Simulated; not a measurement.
# Rh2Be2, a composed functional: a self-consistent calculation at fixed positions

Program: an electronic-structure code (development build), plane waves with its own PAW datasets. The cell is a known structure type with other elements put in, then strained and with its atoms displaced. It was generated, and needn't be a real material.

## Input

Lengths are in Å, energies in eV and positions fractional. Keys for the starting density, mixing and convergence are left out.

```yaml
crystal:
  lattice:
    - [3.837999, 0.003998, 0.005532]
    - [0.003998, 3.882268, -0.005292]
    - [0.004447, -0.004254, 3.108082]
  atoms:
    - { symbol: Rh, position: [0.035703, 0.901405, 0.971991] }
    - { symbol: Be, position: [0.003956, 0.548449, 0.485181] }
    - { symbol: Be, position: [0.50223, 0.945522, 0.411271] }
    - { symbol: Rh, position: [0.563085, 0.515886, 0.051218] }
kpoints:
  mp_grid: { grid: [5, 5, 6], shift: [0.5, 0.0, 0.5] }
magnetization:
  spin_polarized: false
scf:
  occupations: { method: gaussian, width: 0.093 }
  lower_state_search: "off"
hamiltonian:
  pseudopotentials: { kind: paw }
  xc: { exchange: { pbe: 0.15, b88: 0.85 }, correlation: pbe }
basis:
  ecutwfc: 420
```

## Result

- Free energy: -13021.0346 eV per cell, -3255.2587 eV per atom (its zero depends on the PAW datasets)
- Energy extrapolated to zero smearing: -13021.0304 eV per cell
- Valence electrons: 38
- k-points at the start of the run: 75
- Spin: not polarised

Electrons near each atom are the smooth valence density's integral over a sphere (radii in Å: Rh 1.40, Be 1.31). The spheres may overlap, only waves up to 11 Å⁻¹ are summed, and the values aren't ionic charges.

| Atom | Electrons |
|---|---|
| Rh 1 | 16.72 |
| Be 2 | 2.82 |
| Be 3 | 2.54 |
| Rh 4 | 16.66 |

Long-wave Fourier components of the smooth valence density, as its integral over the cell times exp(-iG·r), in electrons:

| h k l | d, Å | Re | Im |
|---|---|---|---|
| 0 1 0 | 3.882 | -2.35 | 9.41 |
| 1 0 0 | 3.838 | 0.69 | 2.07 |
| 0 0 1 | 3.108 | 20.1 | -2.05 |
| 1 1 0 | 2.732 | 16.9 | -0.90 |
| 1 -1 0 | 2.727 | 15.1 | -10.3 |
| 0 1 -1 | 2.429 | -0.67 | 1.78 |
| 0 1 1 | 2.423 | -1.67 | 9.41 |
| 1 0 1 | 2.419 | 2.10 | 5.41 |
| 1 0 -1 | 2.412 | -0.73 | -2.88 |
| 1 -1 1 | 2.054 | 11.2 | -8.21 |
| 1 1 1 | 2.052 | 10.5 | -1.25 |
| 1 1 -1 | 2.052 | 13.7 | 0.24 |
| 1 -1 -1 | 2.046 | 10.5 | -5.67 |
| 0 2 0 | 1.941 | 8.18 | 4.69 |

This state isn't known to be the ground state.
